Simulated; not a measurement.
# H2RhBr6, HSE06: a self-consistent calculation at fixed positions

Program: an electronic-structure code (development build), plane waves with its own PAW datasets. The cell is a known structure type with other elements put in, at an estimated volume. It was generated, and needn't be a real material.

## Input

Lengths are in Å, energies in eV and positions fractional. Keys for the starting density, mixing and convergence are left out.

```yaml
crystal:
  lattice:
    - [0.0, 4.709496, 4.709496]
    - [4.709496, 0.0, 4.709496]
    - [4.709496, 4.709496, 0.0]
  atoms:
    - { symbol: H, position: [0.25, 0.25, 0.25] }
    - { symbol: H, position: [0.75, 0.75, 0.75] }
    - { symbol: Rh, position: [0.0, 0.0, 0.0] }
    - { symbol: Br, position: [0.756, 0.244, 0.244] }
    - { symbol: Br, position: [0.244, 0.756, 0.244] }
    - { symbol: Br, position: [0.244, 0.756, 0.756] }
    - { symbol: Br, position: [0.756, 0.244, 0.756] }
    - { symbol: Br, position: [0.244, 0.244, 0.756] }
    - { symbol: Br, position: [0.756, 0.756, 0.244] }
kpoints:
  mp_grid: { grid: [2, 2, 2], shift: [0, 0, 0] }
magnetization:
  spin_polarized: false
scf:
  occupations: { method: gaussian, width: 0.2729 }
hamiltonian:
  pseudopotentials: { kind: paw }
  xc: hse06
basis:
  ecutwfc: 420
```

## Result

The hybrid ran on the mesh above. Its free energy and density were then corrected to a 4×4×4 mesh, by adding the change that a PBE run showed between the two meshes.

- Free energy: -23139.0226 eV per cell, -2571.0025 eV per atom (its zero depends on the PAW datasets)
- Valence electrons: 61
- k-points at the start of the run: 3
- Spin: not polarised

Electrons near each atom are the smooth valence density's integral over a sphere (radii in Å: H 0.66, Rh 1.40, Br 1.40). The spheres may overlap, only waves up to 11 Å⁻¹ are summed, and the values aren't ionic charges.

| Atom | Electrons |
|---|---|
| H 1 | 0.33 |
| H 2 | 0.33 |
| Rh 3 | 17.04 |
| Br 4 | 6.12 |
| Br 5 | 6.12 |
| Br 6 | 6.12 |
| Br 7 | 6.12 |
| Br 8 | 6.12 |
| Br 9 | 6.12 |

Long-wave Fourier components of the smooth valence density, as its integral over the cell times exp(-iG·r), in electrons:

| h k l | d, Å | Re | Im |
|---|---|---|---|
| 0 0 1 | 5.438 | 15.7 | 0.00 |
| 0 1 0 | 5.438 | 15.7 | 0.00 |
| 1 0 0 | 5.438 | 15.7 | 0.00 |
| 1 1 1 | 5.438 | 15.7 | 0.00 |
| 0 1 1 | 4.710 | 22.0 | 0.00 |
| 1 0 1 | 4.710 | 22.0 | 0.00 |
| 1 1 0 | 4.710 | 22.0 | 0.00 |
| 1 2 1 | 3.330 | 5.67 | 0.00 |
| 2 1 1 | 3.330 | 5.67 | 0.00 |
| 0 1 -1 | 3.330 | 5.67 | 0.00 |
| 1 0 -1 | 3.330 | 5.67 | 0.00 |
| 1 1 2 | 3.330 | 5.67 | 0.00 |
| 1 -1 0 | 3.330 | 5.67 | 0.00 |
| 0 1 2 | 2.840 | 10.0 | 0.00 |

This state isn't known to be the ground state.
